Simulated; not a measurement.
# Ru4O8, a composed functional: a self-consistent calculation at fixed positions

Program: an electronic-structure code (development build), plane waves with its own PAW datasets. The cell is a slab in vacuum. It was generated, and needn't be a real material.

## Input

Lengths are in Å, energies in eV and positions fractional. Keys for the starting density, mixing and convergence are left out.

```yaml
crystal:
  lattice:
    - [5.307642, 0.0, 0.0]
    - [-0.170256, -4.578476, 0.0]
    - [0.0, 0.0, 21.21507115]
  atoms:
    - { symbol: Ru, position: [0.817171, 0.993632, 0.43368047] }
    - { symbol: Ru, position: [0.509932, 0.999813, 0.57107599] }
    - { symbol: Ru, position: [0.32027, 0.486571, 0.44147873] }
    - { symbol: Ru, position: [0.042459, 0.465649, 0.57127184] }
    - { symbol: O, position: [0.060819, 0.286777, 0.4789873] }
    - { symbol: O, position: [0.733132, 0.307746, 0.59734986] }
    - { symbol: O, position: [0.556048, 0.191979, 0.48410823] }
    - { symbol: O, position: [0.248044, 0.185012, 0.59934143] }
    - { symbol: O, position: [0.650079, 0.696084, 0.4075421] }
    - { symbol: O, position: [0.295465, 0.694796, 0.52867784] }
    - { symbol: O, position: [0.118858, 0.814154, 0.40065857] }
    - { symbol: O, position: [0.803152, 0.821631, 0.53071319] }
kpoints:
  mp_grid: { grid: [4, 4, 1], shift: [0.0, 0.0, 0.0] }
magnetization:
  spin_polarized: false
scf:
  occupations: { method: gaussian, width: 0.1913 }
  lower_state_search: "off"
hamiltonian:
  pseudopotentials: { kind: paw }
  xc: { exchange: { b88: 0.85, pbe: 0.15 }, correlation: lda }
efield:
  axis: 3
  dipole_correction: true
basis:
  ecutwfc: 420
```

## Result

- Free energy: -28364.7677 eV per cell, -2363.7306 eV per atom (its zero depends on the PAW datasets)
- Energy extrapolated to zero smearing: -28364.6830 eV per cell
- Valence electrons: 112
- k-points at the start of the run: 10
- Spin: not polarised

Electrons near each atom are the smooth valence density's integral over a sphere (radii in Å: Ru 1.40, O 0.95). The spheres may overlap, only waves up to 11 Å⁻¹ are summed, and the values aren't ionic charges.

| Atom | Electrons |
|---|---|
| Ru 1 | 15.82 |
| Ru 2 | 15.92 |
| Ru 3 | 15.38 |
| Ru 4 | 15.73 |
| O 5 | 5.75 |
| O 6 | 5.71 |
| O 7 | 5.67 |
| O 8 | 5.83 |
| O 9 | 5.77 |
| O 10 | 5.74 |
| O 11 | 5.57 |
| O 12 | 5.60 |

Long-wave Fourier components of the smooth valence density, as its integral over the cell times exp(-iG·r), in electrons:

| h k l | d, Å | Re | Im |
|---|---|---|---|
| 0 0 1 | 21.215 | -101 | 2.56 |
| 0 0 2 | 10.607 | 70.9 | -3.97 |
| 0 0 3 | 7.072 | -32.0 | 3.61 |
| 1 0 0 | 5.304 | -0.15 | -2.09 |
| 0 0 4 | 5.304 | -4.43 | -1.62 |
| 1 0 1 | 5.146 | 2.19 | 0.70 |
| 1 0 -1 | 5.146 | -1.45 | 3.32 |
| 1 0 2 | 4.744 | -3.98 | 0.17 |
| 1 0 -2 | 4.744 | 2.15 | -3.85 |
| 0 1 0 | 4.579 | 2.02 | -3.40 |
| 0 1 1 | 4.475 | 7.82 | 2.65 |
| 0 1 -1 | 4.475 | -11.0 | 3.59 |
| 1 0 3 | 4.243 | 4.82 | -0.12 |
| 1 0 -3 | 4.243 | -1.89 | 3.47 |

This state isn't known to be the ground state.
